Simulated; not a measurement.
# VF3K, CAM-B3LYP: a self-consistent calculation at fixed positions

Program: an electronic-structure code (development build), plane waves with its own PAW datasets. The cell matches entry 4344527 of the Crystallography Open Database, at 1.008 times its volume per atom.

## Input

Lengths are in Å, energies in eV and positions fractional. Keys for the starting density, mixing and convergence are left out.

```yaml
crystal:
  lattice:
    - [4.14270905, 0.0, 0.0]
    - [0.0, 4.14270905, 0.0]
    - [0.0, 0.0, 4.14270905]
  atoms:
    - { symbol: V, position: [0.5, 0.5, 0.5], spin: 2.0 }
    - { symbol: F, position: [0.5, 0.5, 0.0] }
    - { symbol: F, position: [0.0, 0.5, 0.5] }
    - { symbol: F, position: [0.5, 0.0, 0.5] }
    - { symbol: K, position: [0.0, 0.0, 0.0] }
kpoints:
  mp_grid: { grid: [4, 4, 4], shift: [0, 0, 0] }
magnetization:
  spin_polarized: true
scf:
  occupations: { method: fermi_dirac }
hamiltonian:
  pseudopotentials: { kind: paw }
  xc: cam_b3lyp
basis:
  ecutwfc: 420
```

## Result

- Free energy: -6900.7590 eV per cell, -1380.1518 eV per atom (its zero depends on the PAW datasets)
- Energy extrapolated to zero smearing: -6900.7590 eV per cell
- Valence electrons: 43
- k-points at the start of the run: 10
- Spin: collinear
- Total spin moment of the cell: about 3.0 μB

Electrons near each atom are the smooth valence density's integral over a sphere (radii in Å: V 1.40, F 0.96, K 1.40). The spheres may overlap, only waves up to 11 Å⁻¹ are summed, and the values aren't ionic charges. The spin moments are the program's own, from other spheres that don't overlap.

| Atom | Electrons | Spin moment, μB |
|---|---|---|
| V 1 | 12.30 | 2.28 |
| F 2 | 6.77 | 0.04 |
| F 3 | 6.77 | 0.04 |
| F 4 | 6.77 | 0.04 |
| K 5 | 7.82 | 0.00 |

Long-wave Fourier components of the smooth valence density, as its integral over the cell times exp(-iG·r), in electrons:

| h k l | d, Å | Re | Im |
|---|---|---|---|
| 0 0 1 | 4.143 | -9.87 | 0.00 |
| 0 1 0 | 4.143 | -9.87 | 0.00 |
| 1 0 0 | 4.143 | -9.87 | 0.00 |
| 0 1 1 | 2.929 | 7.71 | 0.00 |
| 0 1 -1 | 2.929 | 7.71 | 0.00 |
| 1 0 1 | 2.929 | 7.71 | 0.00 |
| 1 0 -1 | 2.929 | 7.71 | 0.00 |
| 1 1 0 | 2.929 | 7.71 | 0.00 |
| 1 -1 0 | 2.929 | 7.71 | 0.00 |
| 1 1 1 | 2.392 | 11.2 | 0.00 |
| 1 1 -1 | 2.392 | 11.2 | 0.00 |
| 1 -1 1 | 2.392 | 11.2 | 0.00 |
| 1 -1 -1 | 2.392 | 11.2 | 0.00 |
| 0 0 2 | 2.071 | 21.7 | 0.00 |

This state isn't known to be the ground state. A hybrid can settle in a wrong state on a partly filled d or f shell, so these values are doubtful.
